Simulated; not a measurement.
# VF6Cs2Tl, PBE: a self-consistent calculation at fixed positions

Program: an electronic-structure code (development build), plane waves with its own PAW datasets. The cell matches entry 1534151 of the Crystallography Open Database, at 0.972 times its volume per atom.

## Input

Lengths are in Å, energies in eV and positions fractional. Keys for the starting density, mixing and convergence are left out.

```yaml
crystal:
  lattice:
    - [0.0, 4.573411, 4.573411]
    - [4.573411, 0.0, 4.573411]
    - [4.573411, 4.573411, 0.0]
  atoms:
    - { symbol: V, position: [0.0, 0.0, 0.0] }
    - { symbol: F, position: [0.79, 0.21, 0.21] }
    - { symbol: F, position: [0.21, 0.79, 0.21] }
    - { symbol: F, position: [0.21, 0.79, 0.79] }
    - { symbol: F, position: [0.79, 0.21, 0.79] }
    - { symbol: F, position: [0.21, 0.21, 0.79] }
    - { symbol: F, position: [0.79, 0.79, 0.21] }
    - { symbol: Cs, position: [0.25, 0.25, 0.25] }
    - { symbol: Cs, position: [0.75, 0.75, 0.75] }
    - { symbol: Tl, position: [0.5, 0.5, 0.5] }
kpoints:
  mp_grid: { grid: [4, 4, 4], shift: [0.0, 0.0, 0.0] }
magnetization:
  spin_polarized: false
scf:
  occupations: { method: fermi_dirac }
  lower_state_search: "off"
hamiltonian:
  pseudopotentials: { kind: paw }
  xc: pbe
basis:
  ecutwfc: 420
```

## Result

- Free energy: -30557.4352 eV per cell, -3055.7435 eV per atom (its zero depends on the PAW datasets)
- Energy extrapolated to zero smearing: -30557.2464 eV per cell
- Valence electrons: 86
- k-points at the start of the run: 8
- Spin: not polarised

Electrons near each atom are the smooth valence density's integral over a sphere (radii in Å: V 1.40, F 0.96, Cs 1.40, Tl 1.40). The spheres may overlap, only waves up to 11 Å⁻¹ are summed, and the values aren't ionic charges.

| Atom | Electrons |
|---|---|
| V 1 | 13.19 |
| F 2 | 6.71 |
| F 3 | 6.71 |
| F 4 | 6.71 |
| F 5 | 6.71 |
| F 6 | 6.71 |
| F 7 | 6.71 |
| Cs 8 | 6.70 |
| Cs 9 | 6.70 |
| Tl 10 | 11.16 |

Long-wave Fourier components of the smooth valence density, as its integral over the cell times exp(-iG·r), in electrons:

| h k l | d, Å | Re | Im |
|---|---|---|---|
| 0 0 1 | 5.281 | 10.4 | 0.00 |
| 0 1 0 | 5.281 | 10.4 | 0.00 |
| 1 0 0 | 5.281 | 10.4 | 0.00 |
| 1 1 1 | 5.281 | 10.4 | 0.00 |
| 0 1 1 | 4.573 | 23.5 | 0.00 |
| 1 0 1 | 4.573 | 23.5 | 0.00 |
| 1 1 0 | 4.573 | 23.5 | 0.00 |
| 0 1 -1 | 3.234 | 14.4 | 0.00 |
| 1 0 -1 | 3.234 | 14.4 | 0.00 |
| 1 1 2 | 3.234 | 14.4 | 0.00 |
| 1 2 1 | 3.234 | 14.4 | 0.00 |
| 1 -1 0 | 3.234 | 14.4 | 0.00 |
| 2 1 1 | 3.234 | 14.4 | 0.00 |
| 0 1 2 | 2.758 | -0.56 | 0.00 |

This state isn't known to be the ground state.
